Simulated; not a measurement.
# K2MgF5, HSE06: a self-consistent calculation at fixed positions

Program: an electronic-structure code (development build), plane waves with its own PAW datasets. The cell is a known structure type with other elements put in, then strained and with its atoms displaced. It was generated, and needn't be a real material.

## Input

Lengths are in Å, energies in eV and positions fractional. Keys for the starting density, mixing and convergence are left out.

```yaml
crystal:
  lattice:
    - [5.967717, -0.010643, 0.003084]
    - [-0.010643, 5.968694, -0.024591]
    - [0.001913, -0.015249, 3.687518]
  atoms:
    - { symbol: K, position: [0.010522, 0.502067, 0.477141] }
    - { symbol: K, position: [0.502487, 0.995364, 0.495358] }
    - { symbol: Mg, position: [0.002514, 0.994547, 0.981885] }
    - { symbol: F, position: [0.021875, 0.99375, 0.503587] }
    - { symbol: F, position: [0.227711, 0.220408, 0.990989] }
    - { symbol: F, position: [0.778465, 0.209488, 0.016985] }
    - { symbol: F, position: [0.795602, 0.783935, 0.022285] }
    - { symbol: F, position: [0.232076, 0.787805, 0.014926] }
kpoints:
  mp_grid: { grid: [2, 2, 3], shift: [0, 0, 0] }
magnetization:
  spin_polarized: false
scf:
  occupations: { method: fermi_dirac }
hamiltonian:
  pseudopotentials: { kind: paw }
  xc: hse06
basis:
  ecutwfc: 420
```

## Result

The hybrid ran on the mesh above. Its free energy and density were then corrected to a 3×3×5 mesh, by adding the change that a PBE run showed between the two meshes.

- Free energy: -9047.8691 eV per cell, -1130.9836 eV per atom (its zero depends on the PAW datasets)
- Valence electrons: 63
- k-points at the start of the run: 8
- Spin: not polarised

Electrons near each atom are the smooth valence density's integral over a sphere (radii in Å: K 1.40, Mg 1.40, F 0.96). The spheres may overlap, only waves up to 11 Å⁻¹ are summed, and the values aren't ionic charges.

| Atom | Electrons |
|---|---|
| K 1 | 7.81 |
| K 2 | 7.82 |
| Mg 3 | 11.60 |
| F 4 | 6.80 |
| F 5 | 6.67 |
| F 6 | 6.69 |
| F 7 | 6.72 |
| F 8 | 6.69 |

Long-wave Fourier components of the smooth valence density, as its integral over the cell times exp(-iG·r), in electrons:

| h k l | d, Å | Re | Im |
|---|---|---|---|
| 0 1 0 | 5.968 | 21.4 | 0.87 |
| 1 0 0 | 5.968 | 20.2 | -1.70 |
| 1 -1 0 | 4.228 | 2.37 | -1.16 |
| 1 1 0 | 4.213 | 2.56 | 0.65 |
| 0 0 1 | 3.687 | 13.9 | -1.73 |
| 0 1 -1 | 3.149 | 5.38 | -1.40 |
| 1 0 1 | 3.138 | 6.72 | 0.68 |
| 1 0 -1 | 3.135 | 4.45 | 0.66 |
| 0 1 1 | 3.126 | 7.37 | 0.95 |
| 0 2 0 | 2.984 | 2.77 | 1.21 |
| 2 0 0 | 2.984 | 1.99 | -0.38 |
| 1 -1 1 | 2.788 | 12.0 | 2.16 |
| 1 1 -1 | 2.782 | 11.4 | -0.11 |
| 1 -1 -1 | 2.770 | 11.7 | -2.34 |

This state isn't known to be the ground state.
